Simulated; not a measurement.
# LaO2, r2SCAN: a self-consistent calculation at fixed positions

Program: an electronic-structure code (development build), plane waves with its own PAW datasets. The cell is a known structure type with other elements put in, then strained and with its atoms displaced. It was generated, and needn't be a real material.

## Input

Lengths are in Å, energies in eV and positions fractional. Keys for the starting density, mixing and convergence are left out.

```yaml
crystal:
  lattice:
    - [-0.000282, 2.717197, 2.717542]
    - [2.716303, -0.000179, 2.717439]
    - [2.716684, 2.717475, -0.00056]
  atoms:
    - { symbol: La, position: [0.995448, 0.011466, 0.989614] }
    - { symbol: O, position: [0.288705, 0.154011, 0.217909] }
    - { symbol: O, position: [0.765537, 0.782244, 0.783253] }
kpoints:
  mp_grid: { grid: [6, 6, 6], shift: [0.0, 0.0, 0.0] }
magnetization:
  spin_polarized: false
scf:
  occupations: { method: methfessel_paxton, width: 0.2849 }
  lower_state_search: "off"
hamiltonian:
  pseudopotentials: { kind: paw }
  xc: r2scan
basis:
  ecutwfc: 500
```

## Result

- Free energy: -7403.4415 eV per cell, -2467.8138 eV per atom (its zero depends on the PAW datasets)
- Energy extrapolated to zero smearing: -7403.4372 eV per cell
- Valence electrons: 23
- k-points at the start of the run: 112
- Spin: not polarised

Electrons near each atom are the smooth valence density's integral over a sphere (radii in Å: La 1.40, O 0.95). The spheres may overlap, only waves up to 11 Å⁻¹ are summed, and the values aren't ionic charges.

| Atom | Electrons |
|---|---|
| La 1 | 8.64 |
| O 2 | 5.73 |
| O 3 | 5.73 |

Long-wave Fourier components of the smooth valence density, as its integral over the cell times exp(-iG·r), in electrons:

| h k l | d, Å | Re | Im |
|---|---|---|---|
| 0 0 1 | 3.138 | 6.32 | 0.28 |
| 1 0 0 | 3.138 | 3.78 | 0.23 |
| 0 1 0 | 3.138 | 8.00 | 0.42 |
| 1 1 1 | 3.137 | -0.36 | -0.03 |
| 1 1 0 | 2.718 | -4.60 | -0.39 |
| 1 0 1 | 2.717 | -4.86 | 1.77 |
| 0 1 1 | 2.717 | -3.44 | -1.39 |
| 0 1 -1 | 1.922 | 6.60 | 0.95 |
| 1 0 -1 | 1.922 | 6.60 | -0.96 |
| 2 1 1 | 1.921 | 6.38 | -0.69 |
| 1 1 2 | 1.921 | 5.49 | 0.20 |
| 1 -1 0 | 1.921 | 5.88 | -1.71 |
| 1 2 1 | 1.921 | 4.55 | 0.71 |
| 1 1 -1 | 1.639 | 0.97 | -0.03 |

This state isn't known to be the ground state.
